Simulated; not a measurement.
# Bi2Rh2, r2SCAN: a self-consistent calculation at fixed positions

Program: an electronic-structure code (development build), plane waves with its own PAW datasets. The cell is a known structure type with other elements put in, at an estimated volume. It was generated, and needn't be a real material.

## Input

Lengths are in Å, energies in eV and positions fractional. Keys for the starting density, mixing and convergence are left out.

```yaml
crystal:
  lattice:
    - [4.225631, 0.0, 0.0]
    - [-2.112816, 3.659507, 0.0]
    - [0.0, 0.0, 5.684124]
  atoms:
    - { symbol: Bi, position: [0.33333, 0.66667, 0.25] }
    - { symbol: Bi, position: [0.66666, 0.33333, 0.75] }
    - { symbol: Rh, position: [0.0, 0.0, 0.0] }
    - { symbol: Rh, position: [0.0, 0.0, 0.5] }
kpoints:
  mp_grid: { grid: [5, 5, 3], shift: [0.0, 0.0, 0.0] }
magnetization:
  spin_polarized: false
scf:
  occupations: { method: fermi_dirac }
  lower_state_search: "off"
hamiltonian:
  pseudopotentials: { kind: paw }
  xc: r2scan
basis:
  ecutwfc: 500
```

## Result

- Free energy: -37653.4097 eV per cell, -9413.3524 eV per atom (its zero depends on the PAW datasets)
- Energy extrapolated to zero smearing: -37653.3745 eV per cell
- Valence electrons: 64
- k-points at the start of the run: 10
- Spin: not polarised

Electrons near each atom are the smooth valence density's integral over a sphere (radii in Å: Bi 1.40, Rh 1.40). The spheres may overlap, only waves up to 11 Å⁻¹ are summed, and the values aren't ionic charges.

| Atom | Electrons |
|---|---|
| Bi 1 | 12.88 |
| Bi 2 | 12.88 |
| Rh 3 | 16.29 |
| Rh 4 | 16.29 |

Long-wave Fourier components of the smooth valence density, as its integral over the cell times exp(-iG·r), in electrons:

| h k l | d, Å | Re | Im |
|---|---|---|---|
| 0 1 0 | 3.659 | 15.3 | 0.00 |
| 1 0 0 | 3.659 | 15.3 | 0.00 |
| 1 -1 0 | 3.659 | 15.3 | 0.00 |
| 0 1 1 | 3.077 | 14.0 | 0.00 |
| 0 1 -1 | 3.077 | -14.0 | 0.00 |
| 1 0 1 | 3.077 | -14.0 | 0.00 |
| 1 0 -1 | 3.077 | 14.0 | 0.00 |
| 1 -1 1 | 3.077 | 14.0 | 0.00 |
| 1 -1 -1 | 3.077 | -14.0 | 0.00 |
| 0 0 2 | 2.842 | 5.70 | 0.00 |
| 0 1 2 | 2.245 | 21.1 | 0.00 |
| 0 1 -2 | 2.245 | 21.1 | 0.00 |
| 1 0 2 | 2.245 | 21.1 | 0.00 |
| 1 0 -2 | 2.245 | 21.1 | 0.00 |

This state isn't known to be the ground state.
